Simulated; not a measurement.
# PtF6O2, r2SCAN with spin-orbit coupling: a self-consistent calculation at fixed positions

Program: an electronic-structure code (development build), plane waves with its own PAW datasets. The cell is a known structure type with other elements put in, then strained and with its atoms displaced. It was generated, and needn't be a real material.

## Input

Lengths are in Å, energies in eV and positions fractional. Keys for the starting density, mixing and convergence are left out.

```yaml
crystal:
  lattice:
    - [4.732042, -0.093447, 0.072282]
    - [0.91788, 4.737887, 0.058957]
    - [0.081576, 1.014625, 4.711632]
  atoms:
    - { symbol: Pt, position: [0.997352, 0.998489, 0.009404] }
    - { symbol: F, position: [0.093506, 0.22873, 0.680567] }
    - { symbol: F, position: [0.918451, 0.771169, 0.31784] }
    - { symbol: O, position: [0.528322, 0.575419, 0.55652] }
    - { symbol: O, position: [0.468178, 0.419696, 0.448943] }
    - { symbol: F, position: [0.222021, 0.686941, 0.899847] }
    - { symbol: F, position: [0.772686, 0.309463, 0.102218] }
    - { symbol: F, position: [0.297091, 0.050334, 0.187868] }
    - { symbol: F, position: [0.702048, 0.951968, 0.801062] }
kpoints:
  mp_grid: { grid: [4, 4, 4], shift: [0.5, 0.0, 0.5] }
magnetization:
  noncollinear: true
  spin_orbit: true
scf:
  occupations: { method: fermi_dirac }
hamiltonian:
  pseudopotentials: { kind: paw_fr }
  xc: r2scan
basis:
  ecutwfc: 500
```

## Result

- Free energy: -18491.9544 eV per cell, -2054.6616 eV per atom (its zero depends on the PAW datasets)
- Energy extrapolated to zero smearing: -18491.8245 eV per cell
- Valence electrons: 72
- k-points at the start of the run: 32
- Spin: spinor wavefunctions, with every site's spin moment under 0.01 μB

Electrons near each atom are the smooth valence density's integral over a sphere (radii in Å: Pt 1.40, F 0.96, O 0.95). The spheres may overlap, only waves up to 11 Å⁻¹ are summed, and the values aren't ionic charges.

| Atom | Electrons |
|---|---|
| Pt 1 | 19.17 |
| F 2 | 6.79 |
| F 3 | 6.88 |
| O 4 | 6.25 |
| O 5 | 6.25 |
| F 6 | 6.75 |
| F 7 | 6.77 |
| F 8 | 6.83 |
| F 9 | 6.78 |

Long-wave Fourier components of the smooth valence density, as its integral over the cell times exp(-iG·r), in electrons:

| h k l | d, Å | Re | Im |
|---|---|---|---|
| 0 0 1 | 4.700 | 13.8 | -0.54 |
| 1 0 0 | 4.664 | 13.1 | -0.28 |
| 0 1 0 | 4.638 | 14.0 | -0.16 |
| 0 1 1 | 3.739 | 18.8 | -0.57 |
| 1 1 0 | 3.608 | 17.6 | 0.98 |
| 1 0 -1 | 3.328 | 14.3 | 1.08 |
| 1 0 1 | 3.293 | 16.8 | -0.90 |
| 1 1 1 | 3.118 | 11.0 | -0.98 |
| 1 -1 0 | 3.042 | 14.8 | -0.26 |
| 0 1 -1 | 2.989 | 17.5 | 0.79 |
| 1 -1 -1 | 2.751 | 10.9 | 0.04 |
| 1 1 -1 | 2.660 | 11.3 | 0.92 |
| 1 -1 1 | 2.394 | -25.1 | -0.37 |
| 0 0 2 | 2.350 | 3.04 | -1.72 |

A later search on this cell and these settings reached a lower state, so the state above isn't the ground state.
